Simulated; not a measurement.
# Ga4Cl4Te4, PBEsol with spin-orbit coupling: a self-consistent calculation at fixed positions

Program: an electronic-structure code (development build), plane waves with its own PAW datasets. The cell matches entry 7221395 of the Crystallography Open Database, at 1.047 times its volume per atom.

## Input

Lengths are in Å, energies in eV and positions fractional. Keys for the starting density, mixing and convergence are left out.

```yaml
crystal:
  lattice:
    - [5.942953, 0.0, 0.0]
    - [0.0, 14.690834, 0.0]
    - [0.0, 0.0, 4.145444]
  atoms:
    - { symbol: Ga, position: [0.0208, 0.3135, 0.0] }
    - { symbol: Ga, position: [0.9792, 0.6865, 0.0] }
    - { symbol: Ga, position: [0.5208, 0.1865, 0.5] }
    - { symbol: Ga, position: [0.4792, 0.8135, 0.5] }
    - { symbol: Cl, position: [0.2636, 0.428, 0.0] }
    - { symbol: Cl, position: [0.7364, 0.572, 0.0] }
    - { symbol: Cl, position: [0.7636, 0.072, 0.5] }
    - { symbol: Cl, position: [0.2364, 0.928, 0.5] }
    - { symbol: Te, position: [0.245, 0.1563, 0.0] }
    - { symbol: Te, position: [0.755, 0.8437, 0.0] }
    - { symbol: Te, position: [0.745, 0.3437, 0.5] }
    - { symbol: Te, position: [0.255, 0.6563, 0.5] }
kpoints:
  mp_grid: { grid: [3, 2, 4], shift: [0.0, 0.0, 0.5] }
magnetization:
  noncollinear: true
  spin_orbit: true
scf:
  occupations: { method: fermi_dirac, width: 0.0124 }
hamiltonian:
  pseudopotentials: { kind: paw_fr }
  xc: pbesol
basis:
  ecutwfc: 420
```

## Result

- Free energy: -46841.1866 eV per cell, -3903.4322 eV per atom (its zero depends on the PAW datasets)
- Energy extrapolated to zero smearing: -46841.1866 eV per cell
- Valence electrons: 144
- k-points at the start of the run: 8
- Spin: spinor wavefunctions, with every site's spin moment under 0.01 μB

Electrons near each atom are the smooth valence density's integral over a sphere (radii in Å: Ga 1.40, Cl 1.28, Te 1.40). The spheres may overlap, only waves up to 11 Å⁻¹ are summed, and the values aren't ionic charges.

| Atom | Electrons |
|---|---|
| Ga 1 | 12.07 |
| Ga 2 | 12.07 |
| Ga 3 | 12.07 |
| Ga 4 | 12.07 |
| Cl 5 | 6.19 |
| Cl 6 | 6.19 |
| Cl 7 | 6.19 |
| Cl 8 | 6.19 |
| Te 9 | 14.11 |
| Te 10 | 14.11 |
| Te 11 | 14.11 |
| Te 12 | 14.11 |

Long-wave Fourier components of the smooth valence density, as its integral over the cell times exp(-iG·r), in electrons:

| h k l | d, Å | Re | Im |
|---|---|---|---|
| 0 2 0 | 7.345 | -39.8 | 0.00 |
| 1 1 0 | 5.509 | -14.7 | 0.00 |
| 1 -1 0 | 5.509 | -14.7 | 0.00 |
| 1 2 0 | 4.620 | -25.2 | 0.00 |
| 1 -2 0 | 4.620 | 25.2 | 0.00 |
| 0 1 1 | 3.990 | -7.39 | 0.00 |
| 0 1 -1 | 3.990 | -7.39 | 0.00 |
| 1 3 0 | 3.779 | 35.9 | 0.00 |
| 1 -3 0 | 3.779 | 35.9 | 0.00 |
| 0 4 0 | 3.673 | -35.9 | 0.00 |
| 1 0 1 | 3.400 | 38.1 | 0.00 |
| 1 0 -1 | 3.400 | 38.1 | 0.00 |
| 1 1 1 | 3.312 | -45.4 | 0.00 |
| 1 1 -1 | 3.312 | -45.4 | 0.00 |

This state isn't known to be the ground state.
